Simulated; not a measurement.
# Co2La2Se2O2, PBEsol with spin-orbit coupling: a self-consistent calculation at fixed positions

Program: an electronic-structure code (development build), plane waves with its own PAW datasets. The cell is a known structure type with other elements put in, at an estimated volume. It was generated, and needn't be a real material.

## Input

Lengths are in Å, energies in eV and positions fractional. Keys for the starting density, mixing and convergence are left out.

```yaml
crystal:
  lattice:
    - [4.06292952, 0.0, 0.0]
    - [0.0, 4.06292952, 0.0]
    - [0.0, 0.0, 8.78843595]
  atoms:
    - { symbol: Co, position: [0.25, 0.75, 0.5], spin: 3, spin_axis: [1.0, 0.0, 0.0] }
    - { symbol: Co, position: [0.75, 0.25, 0.5], spin: 3, spin_axis: [1.0, 0.0, 0.0] }
    - { symbol: La, position: [0.25, 0.25, 0.1398] }
    - { symbol: La, position: [0.75, 0.75, 0.8602] }
    - { symbol: Se, position: [0.25, 0.25, 0.6698] }
    - { symbol: Se, position: [0.75, 0.75, 0.3302] }
    - { symbol: O, position: [0.25, 0.75, 0.0] }
    - { symbol: O, position: [0.75, 0.25, 0.0] }
kpoints:
  mp_grid: { grid: [5, 5, 2], shift: [0.5, 0.5, 0.0] }
magnetization:
  noncollinear: true
  spin_orbit: true
scf:
  occupations: { method: fermi_dirac }
hamiltonian:
  pseudopotentials: { kind: paw_fr }
  xc: pbesol
basis:
  ecutwfc: 420
```

## Result

- Free energy: -34499.8665 eV per cell, -4312.4833 eV per atom (its zero depends on the PAW datasets)
- Energy extrapolated to zero smearing: -34499.7983 eV per cell
- Valence electrons: 100
- k-points at the start of the run: 18
- Spin: spinor wavefunctions
- Total spin moment of the cell: about (4.0, 0.0, 0.0) μB

Electrons near each atom are the smooth valence density's integral over a sphere (radii in Å: Co 1.39, La 1.40, Se 1.40, O 0.95). The spheres may overlap, only waves up to 11 Å⁻¹ are summed, and the values aren't ionic charges. The spin moments are the program's own, under a smooth weight round each atom that overlaps its neighbours', so an atom can show some of a neighbour's spin and they needn't add up to the total.

| Atom | Electrons | Spin moment (x, y, z), μB |
|---|---|---|
| Co 1 | 16.38 | 1.73, 0.00, 0.00 |
| Co 2 | 16.38 | 1.73, 0.00, 0.00 |
| La 3 | 8.30 | 0.01, 0.00, 0.00 |
| La 4 | 8.30 | 0.01, 0.00, 0.00 |
| Se 5 | 15.13 | 0.12, 0.00, 0.00 |
| Se 6 | 15.13 | 0.12, 0.00, 0.00 |
| O 7 | 5.68 | 0.01, 0.00, 0.00 |
| O 8 | 5.68 | 0.01, 0.00, 0.00 |

Long-wave Fourier components of the smooth valence density, as its integral over the cell times exp(-iG·r), in electrons:

| h k l | d, Å | Re | Im |
|---|---|---|---|
| 0 0 1 | 8.788 | -23.4 | 0.00 |
| 0 0 2 | 4.394 | 23.4 | 0.00 |
| 0 1 1 | 3.688 | 13.1 | 0.00 |
| 0 1 -1 | 3.688 | -13.1 | 0.00 |
| 1 0 1 | 3.688 | 13.1 | 0.00 |
| 1 0 -1 | 3.688 | -13.1 | 0.00 |
| 0 1 2 | 2.983 | -26.1 | 0.00 |
| 0 1 -2 | 2.983 | 26.1 | 0.00 |
| 1 0 2 | 2.983 | -26.1 | 0.00 |
| 1 0 -2 | 2.983 | 26.1 | 0.00 |
| 0 0 3 | 2.929 | -1.28 | 0.00 |
| 1 1 0 | 2.873 | 4.75 | 0.00 |
| 1 -1 0 | 2.873 | -4.75 | 0.00 |
| 1 1 1 | 2.731 | -9.90 | 0.00 |

This state isn't known to be the ground state.
